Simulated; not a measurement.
# Ca2S2O8, r2SCAN: a self-consistent calculation at fixed positions

Program: an electronic-structure code (development build), plane waves with its own PAW datasets. The cell is strained, with displaced atoms. It was generated, and needn't be a real material.

## Input

Lengths are in Å, energies in eV and positions fractional. Keys for the starting density, mixing and convergence are left out.

```yaml
crystal:
  lattice:
    - [-3.568373, 0.007746, 3.215022]
    - [-0.009368, -7.045828, -0.02761]
    - [3.544932, 0.017126, 3.188967]
  atoms:
    - { symbol: Ca, position: [0.353467, 0.761112, 0.356961] }
    - { symbol: Ca, position: [0.632979, 0.260449, 0.647814] }
    - { symbol: S, position: [0.178147, 0.250615, 0.164874] }
    - { symbol: S, position: [0.84502, 0.74993, 0.871727] }
    - { symbol: O, position: [0.835638, 0.273443, 0.133481] }
    - { symbol: O, position: [0.193247, 0.246665, 0.86642] }
    - { symbol: O, position: [0.818314, 0.770515, 0.139089] }
    - { symbol: O, position: [0.151378, 0.754772, 0.754147] }
    - { symbol: O, position: [0.311906, 0.442837, 0.334427] }
    - { symbol: O, position: [0.322367, 0.050684, 0.274363] }
    - { symbol: O, position: [0.700206, 0.57504, 0.722999] }
    - { symbol: O, position: [0.667762, 0.937763, 0.688489] }
kpoints:
  mp_grid: { grid: [4, 3, 4], shift: [0.0, 0.5, 0.5] }
magnetization:
  spin_polarized: false
scf:
  occupations: { method: fermi_dirac }
  lower_state_search: "off"
hamiltonian:
  pseudopotentials: { kind: paw }
  xc: r2scan
basis:
  ecutwfc: 500
```

## Result

- Free energy: -10005.7741 eV per cell, -833.8145 eV per atom (its zero depends on the PAW datasets)
- Energy extrapolated to zero smearing: -10005.7741 eV per cell
- Valence electrons: 80
- k-points at the start of the run: 24
- Spin: not polarised

Electrons near each atom are the smooth valence density's integral over a sphere (radii in Å: Ca 1.40, S 1.32, O 0.95). The spheres may overlap, only waves up to 11 Å⁻¹ are summed, and the values aren't ionic charges.

| Atom | Electrons |
|---|---|
| Ca 1 | 8.61 |
| Ca 2 | 8.47 |
| S 3 | 8.31 |
| S 4 | 9.26 |
| O 5 | 5.74 |
| O 6 | 6.02 |
| O 7 | 6.21 |
| O 8 | 5.77 |
| O 9 | 5.74 |
| O 10 | 5.78 |
| O 11 | 5.89 |
| O 12 | 5.70 |

Long-wave Fourier components of the smooth valence density, as the integral over the cell of the density times exp(-iG·r), in electrons:

| h k l | d, Å | Re | Im |
|---|---|---|---|
| 0 1 0 | 7.046 | 0.53 | 0.98 |
| 1 0 0 | 4.777 | -4.43 | -0.55 |
| 0 0 1 | 4.742 | -0.22 | 1.44 |
| 1 -1 0 | 3.961 | 1.75 | -2.35 |
| 0 1 -1 | 3.948 | 3.58 | -1.92 |
| 1 1 0 | 3.946 | -4.31 | 0.15 |
| 0 1 1 | 3.920 | -2.31 | -4.23 |
| 1 0 -1 | 3.557 | 27.8 | 3.36 |
| 0 2 0 | 3.523 | -23.1 | 4.33 |
| 1 0 1 | 3.202 | -0.76 | 3.78 |
| 1 1 -1 | 3.178 | -2.11 | -3.60 |
| 1 -1 -1 | 3.172 | 1.88 | -0.92 |
| 1 -1 1 | 2.924 | 14.7 | -0.56 |
| 1 1 1 | 2.906 | -14.4 | -2.46 |

This state isn't known to be the ground state.
